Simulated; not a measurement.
# Pd4La4Sn4, LDA with spin-orbit coupling: a self-consistent calculation at fixed positions

Program: an electronic-structure code (development build), plane waves with its own PAW datasets. The cell is a known structure type with other elements put in, at an estimated volume. It was generated, and needn't be a real material.

## Input

Lengths are in Å, energies in eV and positions fractional. Keys for the starting density, mixing and convergence are left out.

```yaml
crystal:
  lattice:
    - [7.451743, 0.0, 0.0]
    - [0.0, 4.594128, 0.0]
    - [0.0, 0.0, 7.934962]
  atoms:
    - { symbol: Pd, position: [0.7073, 0.25, 0.5897] }
    - { symbol: Pd, position: [0.7927, 0.75, 0.0897] }
    - { symbol: Pd, position: [0.2073, 0.25, 0.9103] }
    - { symbol: Pd, position: [0.2927, 0.75, 0.4103] }
    - { symbol: La, position: [0.4948, 0.25, 0.1921] }
    - { symbol: La, position: [0.0052, 0.75, 0.6921] }
    - { symbol: La, position: [0.9948, 0.25, 0.3079] }
    - { symbol: La, position: [0.5052, 0.75, 0.8079] }
    - { symbol: Sn, position: [0.8219, 0.25, 0.9212] }
    - { symbol: Sn, position: [0.6781, 0.75, 0.4212] }
    - { symbol: Sn, position: [0.3219, 0.25, 0.5788] }
    - { symbol: Sn, position: [0.1781, 0.75, 0.0788] }
kpoints:
  mp_grid: { grid: [3, 4, 3], shift: [0.5, 0.0, 0.0] }
magnetization:
  noncollinear: true
  spin_orbit: true
scf:
  occupations: { method: fermi_dirac }
hamiltonian:
  pseudopotentials: { kind: paw_fr }
  xc: lda
basis:
  ecutwfc: 420
```

## Result

- Free energy: -75249.1528 eV per cell, -6270.7627 eV per atom (its zero depends on the PAW datasets)
- Energy extrapolated to zero smearing: -75249.0348 eV per cell
- Valence electrons: 172
- k-points at the start of the run: 12
- Spin: spinor wavefunctions, with every site's spin moment under 0.01 μB

Electrons near each atom are the smooth valence density's integral over a sphere (radii in Å: Pd 1.40, La 1.40, Sn 1.40). The spheres may overlap, only waves up to 11 Å⁻¹ are summed, and the values aren't ionic charges.

| Atom | Electrons |
|---|---|
| Pd 1 | 17.42 |
| Pd 2 | 17.42 |
| Pd 3 | 17.42 |
| Pd 4 | 17.42 |
| La 5 | 8.25 |
| La 6 | 8.25 |
| La 7 | 8.25 |
| La 8 | 8.25 |
| Sn 9 | 12.51 |
| Sn 10 | 12.51 |
| Sn 11 | 12.51 |
| Sn 12 | 12.51 |

Long-wave Fourier components of the smooth valence density, as its integral over the cell times exp(-iG·r), in electrons:

| h k l | d, Å | Re | Im |
|---|---|---|---|
| 1 0 1 | 5.432 | 20.8 | 0.00 |
| 1 0 -1 | 5.432 | 20.8 | 0.00 |
| 0 1 1 | 3.976 | 26.8 | 0.00 |
| 0 1 -1 | 3.976 | -26.8 | 0.00 |
| 0 0 2 | 3.967 | 28.2 | 0.00 |
| 2 0 0 | 3.726 | -48.4 | 0.00 |
| 1 1 1 | 3.508 | -13.4 | 0.00 |
| 1 1 -1 | 3.508 | -13.4 | 0.00 |
| 1 -1 1 | 3.508 | 13.4 | 0.00 |
| 1 -1 -1 | 3.508 | 13.4 | 0.00 |
| 1 0 2 | 3.502 | 17.1 | 0.00 |
| 1 0 -2 | 3.502 | -17.1 | 0.00 |
| 2 0 1 | 3.373 | 1.53 | 0.00 |
| 2 0 -1 | 3.373 | -1.53 | 0.00 |

This state isn't known to be the ground state.
